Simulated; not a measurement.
# Ru4Se8, RPBE: a self-consistent calculation at fixed positions

Program: an electronic-structure code (development build), plane waves with its own PAW datasets. The cell matches entry 9012406 of the Crystallography Open Database, at 1.029 times its volume per atom.

## Input

Lengths are in Å, energies in eV and positions fractional. Keys for the starting density, mixing and convergence are left out.

```yaml
crystal:
  lattice:
    - [5.991374, 0.0, 0.0]
    - [0.0, 5.991374, 0.0]
    - [0.0, 0.0, 5.991374]
  atoms:
    - { symbol: Ru, position: [0.0, 0.0, 0.0] }
    - { symbol: Ru, position: [0.5, 0.0, 0.5] }
    - { symbol: Ru, position: [0.5, 0.5, 0.0] }
    - { symbol: Ru, position: [0.0, 0.5, 0.5] }
    - { symbol: Se, position: [0.381, 0.381, 0.381] }
    - { symbol: Se, position: [0.119, 0.619, 0.881] }
    - { symbol: Se, position: [0.881, 0.119, 0.619] }
    - { symbol: Se, position: [0.619, 0.881, 0.119] }
    - { symbol: Se, position: [0.619, 0.619, 0.619] }
    - { symbol: Se, position: [0.881, 0.381, 0.119] }
    - { symbol: Se, position: [0.119, 0.881, 0.381] }
    - { symbol: Se, position: [0.381, 0.119, 0.881] }
kpoints:
  mp_grid: { grid: [3, 3, 3], shift: [0.0, 0.0, 0.0] }
magnetization:
  spin_polarized: false
scf:
  occupations: { method: fermi_dirac, width: 0.05 }
  lower_state_search: "off"
hamiltonian:
  pseudopotentials: { kind: paw }
  xc: rpbe
basis:
  ecutwfc: 420
```

## Result

- Free energy: -67349.1228 eV per cell, -5612.4269 eV per atom (its zero depends on the PAW datasets)
- Energy extrapolated to zero smearing: -67349.1222 eV per cell
- Valence electrons: 192
- k-points at the start of the run: 4
- Spin: not polarised

Electrons near each atom are the smooth valence density's integral over a sphere (radii in Å: Ru 1.40, Se 1.40). The spheres may overlap, only waves up to 11 Å⁻¹ are summed, and the values aren't ionic charges.

| Atom | Electrons |
|---|---|
| Ru 1 | 15.37 |
| Ru 2 | 15.37 |
| Ru 3 | 15.37 |
| Ru 4 | 15.37 |
| Se 5 | 15.23 |
| Se 6 | 15.23 |
| Se 7 | 15.23 |
| Se 8 | 15.23 |
| Se 9 | 15.23 |
| Se 10 | 15.23 |
| Se 11 | 15.23 |
| Se 12 | 15.23 |

Long-wave Fourier components of the smooth valence density, as its integral over the cell times exp(-iG·r), in electrons:

| h k l | d, Å | Re | Im |
|---|---|---|---|
| 1 1 1 | 3.459 | 6.43 | 0.00 |
| 1 1 -1 | 3.459 | 6.43 | 0.00 |
| 1 -1 1 | 3.459 | 6.43 | 0.00 |
| 1 -1 -1 | 3.459 | 6.43 | 0.00 |
| 0 0 2 | 2.996 | 45.2 | 0.00 |
| 0 2 0 | 2.996 | 45.2 | 0.00 |
| 2 0 0 | 2.996 | 45.2 | 0.00 |
| 0 2 1 | 2.679 | 54.2 | 0.00 |
| 0 2 -1 | 2.679 | -54.2 | 0.00 |
| 1 0 2 | 2.679 | 54.2 | 0.00 |
| 1 0 -2 | 2.679 | -54.2 | 0.00 |
| 2 1 0 | 2.679 | 54.2 | 0.00 |
| 2 -1 0 | 2.679 | -54.2 | 0.00 |
| 1 1 2 | 2.446 | -37.2 | 0.00 |

This state isn't known to be the ground state.
